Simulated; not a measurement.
# Te6RePd, PBE: a self-consistent calculation at fixed positions

Program: an electronic-structure code (development build), plane waves with its own PAW datasets. The cell is a known structure type with other elements put in, then strained and with its atoms displaced. It was generated, and needn't be a real material.

## Input

Lengths are in Å, energies in eV and positions fractional. Keys for the starting density, mixing and convergence are left out.

```yaml
crystal:
  lattice:
    - [6.481831, 0.000326, 0.000507]
    - [-3.240633, 5.61293, -0.001402]
    - [-3.240343, 1.869616, 6.11859]
  atoms:
    - { symbol: Te, position: [0.31922, 0.116652, 0.744443] }
    - { symbol: Te, position: [0.938953, 0.412878, 0.763929] }
    - { symbol: Te, position: [0.595681, 0.748765, 0.746737] }
    - { symbol: Te, position: [0.76481, 0.889167, 0.2629] }
    - { symbol: Te, position: [0.102965, 0.568776, 0.260695] }
    - { symbol: Te, position: [0.422825, 0.226893, 0.29123] }
    - { symbol: Re, position: [0.503328, 0.492308, 0.502785] }
    - { symbol: Pd, position: [0.986888, 0.006382, 0.988582] }
kpoints:
  mp_grid: { grid: [4, 4, 3], shift: [0.5, 0.5, 0.0] }
magnetization:
  spin_polarized: false
scf:
  occupations: { method: fermi_dirac, width: 0.0787 }
  lower_state_search: "off"
hamiltonian:
  pseudopotentials: { kind: paw }
  xc: pbe
basis:
  ecutwfc: 420
```

## Result

- Free energy: -59718.5988 eV per cell, -7464.8249 eV per atom (its zero depends on the PAW datasets)
- Energy extrapolated to zero smearing: -59718.5382 eV per cell
- Valence electrons: 129
- k-points at the start of the run: 24
- Spin: not polarised

Electrons near each atom are the smooth valence density's integral over a sphere (radii in Å: Te 1.40, Re 1.40, Pd 1.40). The spheres may overlap, only waves up to 11 Å⁻¹ are summed, and the values aren't ionic charges.

| Atom | Electrons |
|---|---|
| Te 1 | 14.20 |
| Te 2 | 14.08 |
| Te 3 | 14.08 |
| Te 4 | 14.10 |
| Te 5 | 14.06 |
| Te 6 | 14.09 |
| Re 7 | 14.12 |
| Pd 8 | 17.47 |

Long-wave Fourier components of the smooth valence density, as its integral over the cell times exp(-iG·r), in electrons:

| h k l | d, Å | Re | Im |
|---|---|---|---|
| 0 0 1 | 6.119 | -1.94 | 1.83 |
| 0 1 0 | 5.368 | 1.73 | -2.77 |
| 1 0 0 | 5.368 | -0.89 | 1.02 |
| 1 -1 -1 | 5.367 | 1.13 | 6.33 |
| 1 -1 0 | 4.789 | 25.7 | 1.12 |
| 1 0 -1 | 4.789 | 31.2 | 6.26 |
| 0 1 1 | 4.788 | 28.4 | 1.05 |
| 0 1 -1 | 3.554 | 18.1 | 1.84 |
| 1 0 1 | 3.553 | 24.6 | -0.71 |
| 1 -1 -2 | 3.552 | 20.8 | -1.10 |
| 2 -1 -1 | 3.241 | -2.45 | 7.01 |
| 1 1 0 | 3.241 | -15.6 | 5.69 |
| 1 -2 -1 | 3.241 | -4.80 | 4.10 |
| 1 -1 1 | 3.073 | 1.15 | 3.33 |

This state isn't known to be the ground state.
